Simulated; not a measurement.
# NaO2Fe, a composed functional: a self-consistent calculation at fixed positions

Program: an electronic-structure code (development build), plane waves with its own PAW datasets. The cell is a known structure type with other elements put in, at an estimated volume. It was generated, and needn't be a real material.

## Input

Lengths are in Å, energies in eV and positions fractional. Keys for the starting density, mixing and convergence are left out.

```yaml
crystal:
  lattice:
    - [0.0, 2.764616, 0.0]
    - [3.1955, -1.382308, 0.0]
    - [-0.054117, 1.382308, -5.27663]
  atoms:
    - { symbol: Na, position: [0.5, 0.5, 0.5], spin: 0.0 }
    - { symbol: O, position: [0.3334, 0.8895, 0.2227], spin: 0.0 }
    - { symbol: O, position: [0.6666, 0.1105, 0.7773], spin: 0.0 }
    - { symbol: Fe, position: [0.0, 0.0, 0.0], spin: 4.0 }
kpoints:
  mp_grid: { grid: [7, 6, 4], shift: [0, 0, 0] }
magnetization:
  spin_polarized: true
scf:
  occupations: { method: fermi_dirac }
hamiltonian:
  pseudopotentials: { kind: paw }
  xc:
    exchange: pbe
    correlation: pbe
    exx: { coeff: 0.186, omega: 0.241 }
basis:
  ecutwfc: 420
```

## Result

- Free energy: -7101.4328 eV per cell, -1775.3582 eV per atom (its zero depends on the PAW datasets)
- Energy extrapolated to zero smearing: -7101.4328 eV per cell
- Valence electrons: 37
- k-points at the start of the run: 86
- Spin: collinear
- Total spin moment of the cell: about 3.0 μB

Electrons near each atom are the smooth valence density's integral over a sphere (radii in Å: Na 1.40, O 0.95, Fe 1.40). The spheres may overlap, only waves up to 11 Å⁻¹ are summed, and the values aren't ionic charges. The spin moments are the program's own, from other spheres that don't overlap.

| Atom | Electrons | Spin moment, μB |
|---|---|---|
| Na 1 | 8.45 | 0.00 |
| O 2 | 5.74 | 0.07 |
| O 3 | 5.74 | 0.07 |
| Fe 4 | 16.63 | 2.52 |

Long-wave Fourier components of the smooth valence density, as the integral over the cell of the density times exp(-iG·r), in electrons:

| h k l | d, Å | Re | Im |
|---|---|---|---|
| 0 0 1 | 5.277 | 7.92 | 0.00 |
| 0 1 0 | 3.195 | 11.9 | 0.00 |
| 0 1 -1 | 2.746 | 12.8 | 0.00 |
| 0 1 1 | 2.721 | 23.3 | 0.00 |
| 0 0 2 | 2.638 | 8.99 | 0.00 |
| 1 0 1 | 2.465 | 8.79 | 0.00 |
| 1 -1 0 | 2.465 | 8.79 | 0.00 |
| 1 -1 2 | 2.062 | 19.1 | 0.00 |
| 1 0 -1 | 2.062 | 19.1 | 0.00 |
| 1 0 2 | 2.054 | 4.31 | 0.00 |
| 1 -1 -1 | 2.054 | 4.31 | 0.00 |
| 0 1 -2 | 2.045 | -2.64 | 0.00 |
| 0 1 2 | 2.024 | -0.12 | 0.00 |
| 0 0 3 | 1.759 | 0.21 | 0.00 |

This state isn't known to be the ground state. A hybrid can settle in a wrong state on a partly filled d or f shell, so these values are doubtful.
